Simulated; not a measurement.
# Hf4Pt2Ga2Ca4Te4, a composed functional: a self-consistent calculation at fixed positions

Program: an electronic-structure code (development build), plane waves with its own PAW datasets. The cell is a stack of two films. It was generated, and needn't be a real material.

## Input

Lengths are in Å, energies in eV and positions fractional. Keys for the starting density, mixing and convergence are left out.

```yaml
crystal:
  lattice:
    - [4.59714, -0.024558, -0.007456]
    - [2.277302, 3.936646, 0.019115]
    - [-0.037584, 0.132962, 22.99667]
  atoms:
    - { symbol: Hf, position: [0.830456, 0.404327, 0.061904] }
    - { symbol: Hf, position: [0.162678, 0.742899, 0.233879] }
    - { symbol: Hf, position: [0.135429, 0.736473, 0.109988] }
    - { symbol: Hf, position: [0.474655, 0.096925, 0.2769] }
    - { symbol: Pt, position: [0.481327, 0.08631, 0.149453] }
    - { symbol: Pt, position: [0.781012, 0.432447, 0.321939] }
    - { symbol: Ga, position: [0.447336, 0.078062, 0.021289] }
    - { symbol: Ga, position: [0.820227, 0.414377, 0.190055] }
    - { symbol: Ca, position: [0.42454, 0.284762, 0.40199] }
    - { symbol: Ca, position: [0.772704, 0.616233, 0.566364] }
    - { symbol: Ca, position: [0.079068, 0.971804, 0.711885] }
    - { symbol: Ca, position: [0.433722, 0.27179, 0.867149] }
    - { symbol: Te, position: [0.103235, 0.938247, 0.484446] }
    - { symbol: Te, position: [0.448853, 0.266014, 0.63202] }
    - { symbol: Te, position: [0.741866, 0.619616, 0.78286] }
    - { symbol: Te, position: [0.139802, 0.90767, 0.934853] }
kpoints:
  mp_grid: { grid: [5, 5, 1], shift: [0.5, 0.0, 0.5] }
magnetization:
  spin_polarized: false
scf:
  occupations: { method: gaussian, width: 0.0203 }
  lower_state_search: "off"
hamiltonian:
  pseudopotentials: { kind: paw }
  xc:
    exchange: { pbe: { weight: 1.0, kappa: 0.503, mu: 0.1013 } }
    correlation: lyp
basis:
  ecutwfc: 420
```

## Result

- Free energy: -128819.9806 eV per cell, -8051.2488 eV per atom (its zero depends on the PAW datasets)
- Energy extrapolated to zero smearing: -128819.9792 eV per cell
- Valence electrons: 270
- k-points at the start of the run: 13
- Spin: not polarised

Electrons near each atom are the smooth valence density's integral over a sphere (radii in Å: Hf 1.40, Pt 1.40, Ga 1.40, Ca 1.40, Te 1.40). The spheres may overlap, only waves up to 11 Å⁻¹ are summed, and the values aren't ionic charges.

| Atom | Electrons |
|---|---|
| Hf 1 | 24.12 |
| Hf 2 | 24.20 |
| Hf 3 | 24.23 |
| Hf 4 | 24.18 |
| Pt 5 | 17.03 |
| Pt 6 | 16.94 |
| Ga 7 | 12.06 |
| Ga 8 | 12.18 |
| Ca 9 | 8.47 |
| Ca 10 | 8.44 |
| Ca 11 | 8.43 |
| Ca 12 | 8.44 |
| Te 13 | 14.20 |
| Te 14 | 14.28 |
| Te 15 | 14.24 |
| Te 16 | 14.17 |

Long-wave Fourier components of the smooth valence density, as its integral over the cell times exp(-iG·r), in electrons:

| h k l | d, Å | Re | Im |
|---|---|---|---|
| 0 0 1 | 22.995 | 40.8 | -74.3 |
| 0 0 2 | 11.498 | -28.4 | -41.9 |
| 0 0 3 | 7.665 | -4.59 | 4.41 |
| 0 0 4 | 5.749 | 9.34 | -24.0 |
| 0 0 5 | 4.599 | -25.4 | -22.8 |
| 1 0 0 | 3.991 | -2.59 | -10.9 |
| 1 1 0 | 3.954 | 6.14 | 1.13 |
| 0 1 0 | 3.949 | 6.65 | -5.69 |
| 1 0 -1 | 3.938 | 19.8 | -5.02 |
| 1 0 1 | 3.927 | 0.42 | -3.29 |
| 1 1 1 | 3.899 | 10.7 | -10.1 |
| 0 1 1 | 3.899 | -2.93 | 6.88 |
| 1 1 -1 | 3.895 | -7.61 | -3.81 |
| 0 1 -1 | 3.884 | 0.99 | 8.68 |

This state isn't known to be the ground state.
